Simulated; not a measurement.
# RhMnSn, PBE: a self-consistent calculation at fixed positions

Program: an electronic-structure code (development build), plane waves with its own PAW datasets. The cell is a crystal's, with a point defect. It was generated, and needn't be a real material.

## Input

Lengths are in Å, energies in eV and positions fractional. Keys for the starting density, mixing and convergence are left out.

```yaml
crystal:
  lattice:
    - [-0.101704, 3.160915, 3.215718]
    - [3.063077, -0.057945, 3.171959]
    - [3.092243, 3.146323, -0.087111]
  atoms:
    - { symbol: Rh, position: [0.293185, 0.182034, 0.292098] }
    - { symbol: Mn, position: [0.99454, 0.041744, 0.001732] }
    - { symbol: Sn, position: [0.500136, 0.494389, 0.512461] }
kpoints:
  mp_grid: { grid: [5, 5, 5], shift: [0.0, 0.0, 0.5] }
magnetization:
  spin_polarized: false
scf:
  occupations: { method: fermi_dirac }
  lower_state_search: "off"
hamiltonian:
  pseudopotentials: { kind: paw }
  xc: pbe
basis:
  ecutwfc: 420
```

## Result

- Free energy: -16324.3210 eV per cell, -5441.4403 eV per atom (its zero depends on the PAW datasets)
- Energy extrapolated to zero smearing: -16324.1821 eV per cell
- Valence electrons: 46
- k-points at the start of the run: 63
- Spin: not polarised

Electrons near each atom are the smooth valence density's integral over a sphere (radii in Å: Rh 1.40, Mn 1.40, Sn 1.40). The spheres may overlap, only waves up to 11 Å⁻¹ are summed, and the values aren't ionic charges.

| Atom | Electrons |
|---|---|
| Rh 1 | 16.26 |
| Mn 2 | 14.09 |
| Sn 3 | 12.26 |

Long-wave Fourier components of the smooth valence density, as its integral over the cell times exp(-iG·r), in electrons:

| h k l | d, Å | Re | Im |
|---|---|---|---|
| 1 0 0 | 3.736 | -1.34 | -11.6 |
| 0 0 1 | 3.711 | -1.20 | -11.4 |
| 0 1 0 | 3.667 | 6.84 | -14.6 |
| 1 1 1 | 3.579 | 3.10 | 9.78 |
| 1 1 0 | 3.235 | 7.93 | -3.95 |
| 1 0 1 | 3.182 | 9.56 | 5.35 |
| 0 1 1 | 3.126 | 7.67 | -5.05 |
| 1 0 -1 | 2.296 | 22.8 | 0.81 |
| 0 1 -1 | 2.285 | 20.5 | 3.67 |
| 1 -1 0 | 2.256 | 20.1 | -2.80 |
| 2 1 1 | 2.252 | 21.6 | -4.89 |
| 1 1 2 | 2.204 | 20.9 | -5.54 |
| 1 2 1 | 2.203 | 20.3 | -1.63 |
| 1 1 -1 | 1.968 | 4.79 | -8.01 |

This state isn't known to be the ground state.
